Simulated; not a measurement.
# InSiTe3, r2SCAN: a self-consistent calculation at fixed positions

Program: an electronic-structure code (development build), plane waves with its own PAW datasets. The cell matches entry 1540884 of the Crystallography Open Database, at 0.997 times its volume per atom.

## Input

Lengths are in Å, energies in eV and positions fractional. Keys for the starting density, mixing and convergence are left out.

```yaml
crystal:
  lattice:
    - [3.517018, 6.091653, 0.0]
    - [-3.517018, 6.091653, 0.0]
    - [0.0, 0.0, 7.092977]
  atoms:
    - { symbol: In, position: [0.3333, 0.3334, 0.4999] }
    - { symbol: Si, position: [0.0, 0.0, 0.3382] }
    - { symbol: Te, position: [0.0, 0.6601, 0.23403] }
    - { symbol: Te, position: [0.3399, 0.0, 0.23403] }
    - { symbol: Te, position: [0.6601, 0.3399, 0.23403] }
kpoints:
  mp_grid: { grid: [3, 3, 3], shift: [0.0, 0.0, 0.5] }
magnetization:
  spin_polarized: false
scf:
  occupations: { method: fermi_dirac, width: 0.0233 }
  lower_state_search: "off"
hamiltonian:
  pseudopotentials: { kind: paw }
  xc: r2scan
basis:
  ecutwfc: 500
```

## Result

- Free energy: -27233.8338 eV per cell, -5446.7668 eV per atom (its zero depends on the PAW datasets)
- Energy extrapolated to zero smearing: -27233.8242 eV per cell
- Valence electrons: 65
- k-points at the start of the run: 14
- Spin: not polarised

Electrons near each atom are the smooth valence density's integral over a sphere (radii in Å: In 1.40, Si 1.40, Te 1.40). The spheres may overlap, only waves up to 11 Å⁻¹ are summed, and the values aren't ionic charges.

| Atom | Electrons |
|---|---|
| In 1 | 11.31 |
| Si 2 | 3.20 |
| Te 3 | 14.06 |
| Te 4 | 14.06 |
| Te 5 | 14.06 |

Long-wave Fourier components of the smooth valence density, as the integral over the cell of the density times exp(-iG·r), in electrons:

| h k l | d, Å | Re | Im |
|---|---|---|---|
| 0 0 1 | 7.093 | -8.80 | -45.4 |
| 1 0 0 | 6.092 | -3.71 | -9.55 |
| 0 1 0 | 6.092 | -3.71 | -9.55 |
| 1 1 0 | 6.092 | -3.71 | 9.55 |
| 1 0 1 | 4.621 | 3.84 | 7.55 |
| 1 0 -1 | 4.621 | 3.80 | 9.63 |
| 0 1 1 | 4.621 | 3.85 | 7.55 |
| 0 1 -1 | 4.621 | 3.81 | 9.63 |
| 1 1 1 | 4.621 | 3.80 | -9.63 |
| 1 1 -1 | 4.621 | 3.84 | -7.55 |
| 0 0 2 | 3.546 | -23.6 | -4.89 |
| 1 -1 0 | 3.517 | -5.89 | -27.6 |
| 1 2 0 | 3.517 | -5.89 | -27.6 |
| 2 1 0 | 3.517 | -5.89 | 27.6 |

This state isn't known to be the ground state.
